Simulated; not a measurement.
# Ti2S6Ba2, BLYP: a self-consistent calculation at fixed positions

Program: an electronic-structure code (development build), plane waves with its own PAW datasets. The cell is a slab in vacuum. It was generated, and needn't be a real material.

## Input

Lengths are in Å, energies in eV and positions fractional. Keys for the starting density, mixing and convergence are left out.

```yaml
crystal:
  lattice:
    - [6.750854, 0.0, 0.0]
    - [-3.330734, -5.77669, 0.0]
    - [0.0, 0.0, 14.09752]
  atoms:
    - { symbol: Ti, position: [0.999013, 0.000364, 0.3532] }
    - { symbol: Ti, position: [0.995668, 0.991377, 0.153721] }
    - { symbol: S, position: [0.33523, 0.172082, 0.050943] }
    - { symbol: S, position: [0.163028, 0.837594, 0.253762] }
    - { symbol: S, position: [0.828756, 0.677192, 0.052079] }
    - { symbol: S, position: [0.671684, 0.84286, 0.253687] }
    - { symbol: S, position: [0.829351, 0.159406, 0.054006] }
    - { symbol: S, position: [0.161947, 0.332386, 0.255301] }
    - { symbol: Ba, position: [0.655317, 0.328942, 0.257884] }
    - { symbol: Ba, position: [0.331176, 0.670337, 0.051471] }
kpoints:
  mp_grid: { grid: [3, 3, 1], shift: [0.0, 0.0, 0.0] }
magnetization:
  spin_polarized: false
scf:
  occupations: { method: gaussian, width: 0.1185 }
  lower_state_search: "off"
hamiltonian:
  pseudopotentials: { kind: paw }
  xc: blyp
basis:
  ecutwfc: 420
```

## Result

- Free energy: -22400.0436 eV per cell, -2240.0044 eV per atom (its zero depends on the PAW datasets)
- Energy extrapolated to zero smearing: -22399.9973 eV per cell
- Valence electrons: 80
- k-points at the start of the run: 5
- Spin: not polarised

Electrons near each atom are the smooth valence density's integral over a sphere (radii in Å: Ti 1.40, S 1.32, Ba 1.40). The spheres may overlap, only waves up to 11 Å⁻¹ are summed, and the values aren't ionic charges.

| Atom | Electrons |
|---|---|
| Ti 1 | 10.93 |
| Ti 2 | 11.29 |
| S 3 | 5.19 |
| S 4 | 5.41 |
| S 5 | 5.24 |
| S 6 | 5.40 |
| S 7 | 5.20 |
| S 8 | 5.37 |
| Ba 9 | 7.31 |
| Ba 10 | 7.30 |

Long-wave Fourier components of the smooth valence density, as its integral over the cell times exp(-iG·r), in electrons:

| h k l | d, Å | Re | Im |
|---|---|---|---|
| 0 0 1 | 14.098 | 24.3 | -54.2 |
| 0 0 2 | 7.049 | -11.6 | -12.6 |
| 1 0 0 | 5.848 | 18.0 | 0.45 |
| 1 -1 0 | 5.809 | 18.9 | -0.16 |
| 0 1 0 | 5.777 | 19.2 | 0.34 |
| 1 0 1 | 5.402 | 0.14 | -16.0 |
| 1 0 -1 | 5.402 | -2.67 | 13.4 |
| 1 -1 1 | 5.371 | -1.92 | -13.6 |
| 1 -1 -1 | 5.371 | 0.49 | 16.5 |
| 0 1 1 | 5.345 | -1.49 | -13.3 |
| 0 1 -1 | 5.345 | 0.33 | 17.6 |
| 0 0 3 | 4.699 | 12.6 | -2.39 |
| 1 0 2 | 4.501 | -6.51 | -1.93 |
| 1 0 -2 | 4.501 | -5.26 | -3.13 |

This state isn't known to be the ground state.
